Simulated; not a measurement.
# Mo2Rh6, a composed functional: a self-consistent calculation at fixed positions

Program: an electronic-structure code (development build), plane waves with its own PAW datasets. The cell is disordered. It was generated, and needn't be a real material.

## Input

Lengths are in Å, energies in eV and positions fractional. Keys for the starting density, mixing and convergence are left out.

```yaml
crystal:
  lattice:
    - [4.84942, 0.388998, 0.136631]
    - [0.843561, 5.187504, -0.004795]
    - [-0.289172, -0.627248, 4.987262]
  atoms:
    - { symbol: Mo, position: [0.897799, 0.652366, 0.454347] }
    - { symbol: Mo, position: [0.858196, 0.162795, 0.467814] }
    - { symbol: Rh, position: [0.074894, 0.26808, 0.042267] }
    - { symbol: Rh, position: [0.332209, 0.913281, 0.645771] }
    - { symbol: Rh, position: [0.629547, 0.575503, 0.907739] }
    - { symbol: Rh, position: [0.625853, 0.116057, 0.987847] }
    - { symbol: Rh, position: [0.077308, 0.730438, 0.967828] }
    - { symbol: Rh, position: [0.421589, 0.4985, 0.326654] }
kpoints:
  mp_grid: { grid: [4, 4, 4], shift: [0.5, 0.0, 0.5] }
magnetization:
  spin_polarized: false
scf:
  occupations: { method: methfessel_paxton, width: 0.0115 }
  lower_state_search: "off"
hamiltonian:
  pseudopotentials: { kind: paw }
  xc: { exchange: { b88: 0.32, pbe: 0.68 }, correlation: pbe }
basis:
  ecutwfc: 420
```

## Result

- Free energy: -48368.7008 eV per cell, -6046.0876 eV per atom (its zero depends on the PAW datasets)
- Energy extrapolated to zero smearing: -48368.7008 eV per cell
- Valence electrons: 130
- k-points at the start of the run: 32
- Spin: not polarised

Electrons near each atom are the smooth valence density's integral over a sphere (radii in Å: Mo 1.40, Rh 1.40). The spheres may overlap, only waves up to 11 Å⁻¹ are summed, and the values aren't ionic charges.

| Atom | Electrons |
|---|---|
| Mo 1 | 12.77 |
| Mo 2 | 12.72 |
| Rh 3 | 16.60 |
| Rh 4 | 16.54 |
| Rh 5 | 16.59 |
| Rh 6 | 16.58 |
| Rh 7 | 16.54 |
| Rh 8 | 16.67 |

Long-wave Fourier components of the smooth valence density, as its integral over the cell times exp(-iG·r), in electrons:

| h k l | d, Å | Re | Im |
|---|---|---|---|
| 0 1 0 | 5.062 | -8.10 | 3.86 |
| 0 0 1 | 4.990 | 17.0 | 1.29 |
| 1 0 0 | 4.726 | 1.60 | 3.29 |
| 1 1 0 | 3.950 | 12.4 | -3.15 |
| 0 1 -1 | 3.804 | 9.80 | -21.7 |
| 1 0 -1 | 3.445 | 1.23 | 6.44 |
| 1 0 1 | 3.418 | 2.06 | -1.94 |
| 0 1 1 | 3.347 | -15.0 | 7.38 |
| 1 1 -1 | 3.271 | -20.2 | 10.3 |
| 1 -1 0 | 3.108 | -5.38 | -2.45 |
| 1 1 1 | 2.949 | 8.76 | 2.44 |
| 1 -1 1 | 2.729 | 12.0 | -11.8 |
| 1 -1 -1 | 2.556 | -13.1 | 10.9 |
| 0 2 0 | 2.531 | -3.05 | -19.6 |

This state isn't known to be the ground state.
